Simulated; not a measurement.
# Ir2LuGe2, a composed functional: a self-consistent calculation at fixed positions

Program: an electronic-structure code (development build), plane waves with its own PAW datasets. The cell is a known structure type with other elements put in, then strained and with its atoms displaced. It was generated, and needn't be a real material.

## Input

Lengths are in Å, energies in eV and positions fractional. Keys for the starting density, mixing and convergence are left out.

```yaml
crystal:
  lattice:
    - [-0.031527, 4.218463, 0.009729]
    - [4.245535, -0.031527, 0.03655]
    - [2.064536, 2.082164, -4.900882]
  atoms:
    - { symbol: Ir, position: [0.773101, 0.297921, 0.493388] }
    - { symbol: Ir, position: [0.192646, 0.711007, 0.5024] }
    - { symbol: Lu, position: [0.98795, 0.990386, 0.008459] }
    - { symbol: Ge, position: [0.426336, 0.365347, 0.253302] }
    - { symbol: Ge, position: [0.59813, 0.641468, 0.755918] }
kpoints:
  mp_grid: { grid: [5, 5, 4], shift: [0.5, 0.0, 0.0] }
magnetization:
  spin_polarized: false
scf:
  occupations: { method: gaussian, width: 0.0577 }
  lower_state_search: "off"
hamiltonian:
  pseudopotentials: { kind: paw }
  xc:
    exchange: { pbe: { weight: 1.0, kappa: 1.07, mu: 0.1985 } }
    correlation: lyp
basis:
  ecutwfc: 420
```

## Result

- Free energy: -47062.4898 eV per cell, -9412.4980 eV per atom (its zero depends on the PAW datasets)
- Energy extrapolated to zero smearing: -47062.4858 eV per cell
- Valence electrons: 87
- k-points at the start of the run: 51
- Spin: not polarised

Electrons near each atom are the smooth valence density's integral over a sphere (radii in Å: Ir 1.40, Lu 1.40, Ge 1.40). The spheres may overlap, only waves up to 11 Å⁻¹ are summed, and the values aren't ionic charges.

| Atom | Electrons |
|---|---|
| Ir 1 | 16.33 |
| Ir 2 | 16.30 |
| Lu 3 | 22.79 |
| Ge 4 | 13.63 |
| Ge 5 | 13.56 |

Long-wave Fourier components of the smooth valence density, as its integral over the cell times exp(-iG·r), in electrons:

| h k l | d, Å | Re | Im |
|---|---|---|---|
| 0 0 1 | 4.923 | -6.28 | -1.51 |
| 0 1 0 | 3.923 | -1.45 | 1.69 |
| 1 0 0 | 3.884 | 6.74 | 3.59 |
| 0 1 1 | 3.874 | 8.56 | 0.90 |
| 1 0 1 | 3.871 | 2.65 | 0.97 |
| 1 -1 0 | 3.015 | 15.6 | -3.52 |
| 1 1 1 | 2.970 | 18.5 | -2.65 |
| 0 1 -1 | 2.619 | 34.2 | 1.68 |
| 1 0 -1 | 2.596 | 19.7 | 1.13 |
| 1 0 2 | 2.584 | 33.6 | -2.05 |
| 1 -1 1 | 2.581 | 26.6 | 2.41 |
| 0 1 2 | 2.575 | 23.0 | -1.60 |
| 1 -1 -1 | 2.561 | 37.8 | 2.98 |
| 1 1 0 | 2.561 | 32.6 | 3.00 |

This state isn't known to be the ground state.
